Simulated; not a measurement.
# Br8Ta2, PBE: a self-consistent calculation at fixed positions

Program: an electronic-structure code (development build), plane waves with its own PAW datasets. The cell is a known structure type with other elements put in, then strained and with its atoms displaced. It was generated, and needn't be a real material.

## Input

Lengths are in Å, energies in eV and positions fractional. Keys for the starting density, mixing and convergence are left out.

```yaml
crystal:
  lattice:
    - [0.041711, 7.34384, 0.083642]
    - [6.314008, -3.635294, -0.02602]
    - [-0.57998, 3.593267, -6.37529]
  atoms:
    - { symbol: Br, position: [0.177192, 0.185224, 0.848421] }
    - { symbol: Br, position: [0.766405, 0.774849, 0.156898] }
    - { symbol: Br, position: [0.273067, 0.735651, 0.178079] }
    - { symbol: Br, position: [0.7623, 0.242038, 0.795126] }
    - { symbol: Br, position: [0.247759, 0.721241, 0.752963] }
    - { symbol: Br, position: [0.205071, 0.282205, 0.301075] }
    - { symbol: Br, position: [0.755974, 0.286142, 0.262142] }
    - { symbol: Br, position: [0.789546, 0.736161, 0.69456] }
    - { symbol: Ta, position: [0.290453, 0.040166, 0.986957] }
    - { symbol: Ta, position: [0.774104, 0.017971, 0.924829] }
kpoints:
  mp_grid: { grid: [3, 3, 3], shift: [0.0, 0.5, 0.5] }
magnetization:
  spin_polarized: false
scf:
  occupations: { method: fermi_dirac }
  lower_state_search: "off"
hamiltonian:
  pseudopotentials: { kind: paw }
  xc: pbe
basis:
  ecutwfc: 420
```

## Result

- Free energy: -42133.9948 eV per cell, -4213.3995 eV per atom (its zero depends on the PAW datasets)
- Energy extrapolated to zero smearing: -42133.9480 eV per cell
- Valence electrons: 82
- k-points at the start of the run: 14
- Spin: not polarised

Electrons near each atom are the smooth valence density's integral over a sphere (radii in Å: Br 1.40, Ta 1.40). The spheres may overlap, only waves up to 11 Å⁻¹ are summed, and the values aren't ionic charges.

| Atom | Electrons |
|---|---|
| Br 1 | 6.44 |
| Br 2 | 6.05 |
| Br 3 | 6.00 |
| Br 4 | 6.40 |
| Br 5 | 6.16 |
| Br 6 | 6.11 |
| Br 7 | 6.08 |
| Br 8 | 6.27 |
| Ta 9 | 11.22 |
| Ta 10 | 11.59 |

Long-wave Fourier components of the smooth valence density, as its integral over the cell times exp(-iG·r), in electrons:

| h k l | d, Å | Re | Im |
|---|---|---|---|
| 0 0 1 | 6.414 | 26.9 | 5.61 |
| 0 1 0 | 6.306 | 20.1 | -3.15 |
| 1 0 0 | 5.868 | 4.70 | 0.91 |
| 1 -1 1 | 5.733 | -1.47 | -0.20 |
| 1 -1 0 | 5.607 | -0.29 | 3.12 |
| 1 0 1 | 5.557 | -4.86 | 0.58 |
| 0 1 -1 | 4.728 | 20.6 | -9.39 |
| 0 1 1 | 4.296 | 16.7 | 4.95 |
| 2 -1 1 | 3.671 | -15.8 | -1.25 |
| 1 0 -1 | 3.668 | 2.84 | -3.50 |
| 1 1 0 | 3.614 | -0.32 | -1.36 |
| 1 -1 2 | 3.589 | -1.52 | -4.32 |
| 1 -2 1 | 3.563 | 1.00 | -0.32 |
| 1 -1 -1 | 3.497 | 0.94 | -0.09 |

This state isn't known to be the ground state.
